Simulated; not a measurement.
# Hg4O4, LDA: a self-consistent calculation at fixed positions

Program: an electronic-structure code (development build), plane waves with its own PAW datasets. The cell is disordered. It was generated, and needn't be a real material.

## Input

Lengths are in Å, energies in eV and positions fractional. Keys for the starting density, mixing and convergence are left out.

```yaml
crystal:
  lattice:
    - [4.996517, -1.300899, 0.615365]
    - [0.044294, 5.270637, 0.708682]
    - [0.422202, 0.516309, 5.724937]
  atoms:
    - { symbol: Hg, position: [0.954606, 0.984148, 0.349772] }
    - { symbol: Hg, position: [0.535409, 0.996315, 0.034188] }
    - { symbol: Hg, position: [0.198846, 0.512304, 0.456948] }
    - { symbol: Hg, position: [0.866165, 0.544915, 0.059841] }
    - { symbol: O, position: [0.438174, 0.140449, 0.432162] }
    - { symbol: O, position: [0.496565, 0.806265, 0.665074] }
    - { symbol: O, position: [0.079928, 0.171612, 0.880297] }
    - { symbol: O, position: [0.552335, 0.422815, 0.709746] }
kpoints:
  mp_grid: { grid: [4, 4, 4], shift: [0.5, 0.0, 0.0] }
magnetization:
  spin_polarized: false
scf:
  occupations: { method: fermi_dirac, width: 0.1114 }
hamiltonian:
  pseudopotentials: { kind: paw }
  xc: lda
basis:
  ecutwfc: 420
```

## Result

- Free energy: -56294.8794 eV per cell, -7036.8599 eV per atom (its zero depends on the PAW datasets)
- Energy extrapolated to zero smearing: -56294.7911 eV per cell
- Valence electrons: 104
- k-points at the start of the run: 32
- Spin: not polarised

Electrons near each atom are the smooth valence density's integral over a sphere (radii in Å: Hg 1.40, O 0.95). The spheres may overlap, only waves up to 11 Å⁻¹ are summed, and the values aren't ionic charges.

| Atom | Electrons |
|---|---|
| Hg 1 | 18.34 |
| Hg 2 | 18.34 |
| Hg 3 | 18.36 |
| Hg 4 | 18.34 |
| O 5 | 5.24 |
| O 6 | 5.21 |
| O 7 | 5.25 |
| O 8 | 5.20 |

Long-wave Fourier components of the smooth valence density, as its integral over the cell times exp(-iG·r), in electrons:

| h k l | d, Å | Re | Im |
|---|---|---|---|
| 0 0 1 | 5.474 | 0.97 | -16.7 |
| 0 1 0 | 4.991 | 3.68 | 1.48 |
| 1 0 0 | 4.936 | 5.27 | 1.89 |
| 0 1 1 | 4.311 | 9.15 | -7.99 |
| 1 0 1 | 4.165 | -3.09 | 7.20 |
| 1 -1 0 | 4.111 | -7.92 | 5.70 |
| 1 -1 -1 | 3.341 | -14.3 | -17.4 |
| 1 0 -1 | 3.312 | -9.20 | 37.5 |
| 0 1 -1 | 3.275 | 2.78 | 8.13 |
| 1 -1 1 | 3.236 | -18.7 | -16.0 |
| 1 1 1 | 3.161 | -11.2 | -19.5 |
| 1 1 0 | 3.113 | -15.6 | 7.09 |
| 0 0 2 | 2.737 | 22.5 | 5.88 |
| 0 1 2 | 2.730 | 2.29 | 12.5 |

This state isn't known to be the ground state.
